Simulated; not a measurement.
# Au3Zn3, r2SCAN: a self-consistent calculation at fixed positions

Program: an electronic-structure code (development build), plane waves with its own PAW datasets. The cell is a slab in vacuum. It was generated, and needn't be a real material.

## Input

Lengths are in Å, energies in eV and positions fractional. Keys for the starting density, mixing and convergence are left out.

```yaml
crystal:
  lattice:
    - [3.224714, 0.0, 0.0]
    - [-0.006579, -3.199537, 0.0]
    - [0.0, 0.0, 20.062275]
  atoms:
    - { symbol: Au, position: [0.02847, 0.014455, 0.125621] }
    - { symbol: Au, position: [0.956911, 0.039629, 0.281453] }
    - { symbol: Au, position: [0.028463, 0.101801, 0.454426] }
    - { symbol: Zn, position: [0.525184, 0.480566, 0.051258] }
    - { symbol: Zn, position: [0.44487, 0.656213, 0.203639] }
    - { symbol: Zn, position: [0.514814, 0.491384, 0.369689] }
kpoints:
  mp_grid: { grid: [6, 6, 1], shift: [0.5, 0.5, 0.0] }
magnetization:
  spin_polarized: false
scf:
  occupations: { method: cold, width: 0.0382 }
  lower_state_search: "off"
hamiltonian:
  pseudopotentials: { kind: paw }
  xc: r2scan
basis:
  ecutwfc: 500
```

## Result

- Free energy: -49466.6190 eV per cell, -8244.4365 eV per atom (its zero depends on the PAW datasets)
- Energy extrapolated to zero smearing: -49466.6187 eV per cell
- Valence electrons: 93
- k-points at the start of the run: 18
- Spin: not polarised

Electrons near each atom are the smooth valence density's integral over a sphere (radii in Å: Au 1.40, Zn 1.40). The spheres may overlap, only waves up to 11 Å⁻¹ are summed, and the values aren't ionic charges.

| Atom | Electrons |
|---|---|
| Au 1 | 17.99 |
| Au 2 | 17.88 |
| Au 3 | 17.71 |
| Zn 4 | 11.06 |
| Zn 5 | 11.46 |
| Zn 6 | 11.11 |

Long-wave Fourier components of the smooth valence density, as its integral over the cell times exp(-iG·r), in electrons:

| h k l | d, Å | Re | Im |
|---|---|---|---|
| 0 0 1 | 20.062 | -1.93 | -60.8 |
| 0 0 2 | 10.031 | -2.81 | -3.11 |
| 0 0 3 | 6.687 | -7.55 | -19.7 |
| 0 0 4 | 5.016 | -1.48 | 1.59 |
| 0 0 5 | 4.013 | -9.18 | -14.7 |
| 0 0 6 | 3.344 | -6.34 | 11.5 |
| 1 0 0 | 3.225 | 11.0 | -1.90 |
| 0 1 0 | 3.200 | 12.2 | -5.85 |
| 1 0 1 | 3.184 | -10.7 | -7.08 |
| 1 0 -1 | 3.184 | -9.14 | 6.66 |
| 0 1 1 | 3.160 | -6.25 | -1.25 |
| 0 1 -1 | 3.160 | -7.08 | 17.8 |
| 1 0 2 | 3.070 | -4.09 | -1.21 |
| 1 0 -2 | 3.070 | 3.53 | -1.38 |

This state isn't known to be the ground state.
